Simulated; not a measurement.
# In6Tb2, PBE: a self-consistent calculation at fixed positions

Program: an electronic-structure code (development build), plane waves with its own PAW datasets. The cell is strained, with displaced atoms. It was generated, and needn't be a real material.

## Input

Lengths are in Å, energies in eV and positions fractional. Keys for the starting density, mixing and convergence are left out.

```yaml
crystal:
  lattice:
    - [9.483488, -0.001145, 0.077837]
    - [-0.000572, 4.599857, 0.003612]
    - [0.038919, 0.003612, 4.781493]
  atoms:
    - { symbol: In, position: [0.032315, 0.525447, 0.453411] }
    - { symbol: In, position: [0.48201, 0.512082, 0.479848] }
    - { symbol: In, position: [0.242414, 0.082312, 0.47336] }
    - { symbol: In, position: [0.776063, 0.91755, 0.457007] }
    - { symbol: In, position: [0.259373, 0.518017, 0.956547] }
    - { symbol: In, position: [0.725382, 0.543698, 0.988935] }
    - { symbol: Tb, position: [0.012543, 0.030372, 0.094653] }
    - { symbol: Tb, position: [0.54877, 0.047343, 0.033695] }
kpoints:
  mp_grid: { grid: [2, 4, 4], shift: [0.0, 0.5, 0.0] }
magnetization:
  spin_polarized: false
scf:
  occupations: { method: fermi_dirac }
  lower_state_search: "off"
hamiltonian:
  pseudopotentials: { kind: paw }
  xc: pbe
basis:
  ecutwfc: 420
```

## Result

- Free energy: -53465.4490 eV per cell, -6683.1811 eV per atom (its zero depends on the PAW datasets)
- Energy extrapolated to zero smearing: -53464.6094 eV per cell
- Valence electrons: 116
- k-points at the start of the run: 16
- Spin: not polarised

Electrons near each atom are the smooth valence density's integral over a sphere (radii in Å: In 1.40, Tb 1.40). The spheres may overlap, only waves up to 11 Å⁻¹ are summed, and the values aren't ionic charges.

| Atom | Electrons |
|---|---|
| In 1 | 11.57 |
| In 2 | 11.46 |
| In 3 | 11.52 |
| In 4 | 11.54 |
| In 5 | 11.45 |
| In 6 | 11.57 |
| Tb 7 | 17.00 |
| Tb 8 | 16.95 |

Long-wave Fourier components of the smooth valence density, as its integral over the cell times exp(-iG·r), in electrons:

| h k l | d, Å | Re | Im |
|---|---|---|---|
| 1 0 0 | 9.482 | 0.58 | -0.10 |
| 0 0 1 | 4.781 | 7.61 | -17.0 |
| 2 0 0 | 4.741 | 6.99 | -12.5 |
| 0 1 0 | 4.600 | 6.88 | -1.01 |
| 1 0 1 | 4.297 | -2.69 | -0.66 |
| 1 0 -1 | 4.241 | -7.54 | 14.3 |
| 1 -1 0 | 4.139 | 14.3 | 4.11 |
| 1 1 0 | 4.138 | -4.42 | 8.38 |
| 2 0 1 | 3.394 | 1.96 | -22.7 |
| 2 0 -1 | 3.339 | 7.73 | 0.88 |
| 0 1 1 | 3.317 | 6.32 | -16.1 |
| 0 1 -1 | 3.312 | 9.61 | 7.72 |
| 2 -1 0 | 3.302 | 11.3 | 1.96 |
| 2 1 0 | 3.301 | 4.89 | -10.7 |

This state isn't known to be the ground state.
